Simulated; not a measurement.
# In8Au4Ca4Br, r2SCAN: a self-consistent calculation at fixed positions

Program: an electronic-structure code (development build), plane waves with its own PAW datasets. The cell is a crystal's, with a point defect. It was generated, and needn't be a real material.

## Input

Lengths are in Å, energies in eV and positions fractional. Keys for the starting density, mixing and convergence are left out.

```yaml
crystal:
  lattice:
    - [7.025748, 5.61825, -0.060853]
    - [2.376797, -5.66268, -0.033072]
    - [0.078179, -0.013558, -7.887901]
  atoms:
    - { symbol: In, position: [0.178625, 0.459276, 0.950327] }
    - { symbol: In, position: [0.686025, 0.95403, 0.941621] }
    - { symbol: In, position: [0.317561, 0.047816, 0.451995] }
    - { symbol: In, position: [0.818567, 0.551478, 0.449447] }
    - { symbol: In, position: [0.318297, 0.038993, 0.047295] }
    - { symbol: In, position: [0.818872, 0.54595, 0.048954] }
    - { symbol: In, position: [0.187698, 0.452127, 0.556718] }
    - { symbol: In, position: [0.678084, 0.953067, 0.553174] }
    - { symbol: Au, position: [0.396379, 0.812353, 0.748838] }
    - { symbol: Au, position: [0.893666, 0.309874, 0.744597] }
    - { symbol: Au, position: [0.101294, 0.679503, 0.249897] }
    - { symbol: Au, position: [0.604362, 0.18466, 0.246712] }
    - { symbol: Ca, position: [0.04236, 0.891014, 0.745899] }
    - { symbol: Ca, position: [0.535491, 0.386984, 0.752123] }
    - { symbol: Ca, position: [0.461208, 0.612251, 0.250564] }
    - { symbol: Ca, position: [0.960908, 0.110068, 0.256455] }
    - { symbol: Br, position: [0.584161, 0.456217, 0.046865] }
kpoints:
  mp_grid: { grid: [2, 3, 3], shift: [0.0, 0.5, 0.5] }
magnetization:
  spin_polarized: false
scf:
  occupations: { method: gaussian, width: 0.0612 }
  lower_state_search: "off"
hamiltonian:
  pseudopotentials: { kind: paw }
  xc: r2scan
basis:
  ecutwfc: 500
```

## Result

- Free energy: -107630.8432 eV per cell, -6331.2261 eV per atom (its zero depends on the PAW datasets)
- Energy extrapolated to zero smearing: -107630.8372 eV per cell
- Valence electrons: 227
- k-points at the start of the run: 10
- Spin: not polarised

Electrons near each atom are the smooth valence density's integral over a sphere (radii in Å: In 1.40, Au 1.40, Ca 1.40, Br 1.40). The spheres may overlap, only waves up to 11 Å⁻¹ are summed, and the values aren't ionic charges.

| Atom | Electrons |
|---|---|
| In 1 | 11.42 |
| In 2 | 11.47 |
| In 3 | 11.41 |
| In 4 | 11.43 |
| In 5 | 11.44 |
| In 6 | 11.98 |
| In 7 | 11.42 |
| In 8 | 11.43 |
| Au 9 | 17.86 |
| Au 10 | 17.85 |
| Au 11 | 17.84 |
| Au 12 | 18.04 |
| Ca 13 | 8.32 |
| Ca 14 | 8.56 |
| Ca 15 | 8.64 |
| Ca 16 | 8.32 |
| Br 17 | 7.21 |

Long-wave Fourier components of the smooth valence density, as its integral over the cell times exp(-iG·r), in electrons:

| h k l | d, Å | Re | Im |
|---|---|---|---|
| 1 0 0 | 8.652 | -5.49 | 3.14 |
| 0 0 1 | 7.887 | 4.99 | -0.08 |
| 0 1 0 | 5.906 | -5.19 | -0.85 |
| 1 0 1 | 5.878 | -3.53 | 3.31 |
| 1 0 -1 | 5.780 | -5.64 | 2.21 |
| 1 -1 0 | 5.651 | -46.8 | -2.87 |
| 0 1 1 | 4.762 | -4.99 | 1.90 |
| 0 1 -1 | 4.694 | -4.78 | -3.14 |
| 1 -1 -1 | 4.601 | 34.2 | -3.14 |
| 1 -1 1 | 4.587 | -30.8 | -4.39 |
| 1 1 0 | 4.354 | -6.48 | -0.45 |
| 2 0 0 | 4.326 | -8.24 | -3.23 |
| 2 -1 0 | 4.060 | -1.23 | 3.85 |
| 0 0 2 | 3.943 | -21.7 | -3.50 |

This state isn't known to be the ground state.
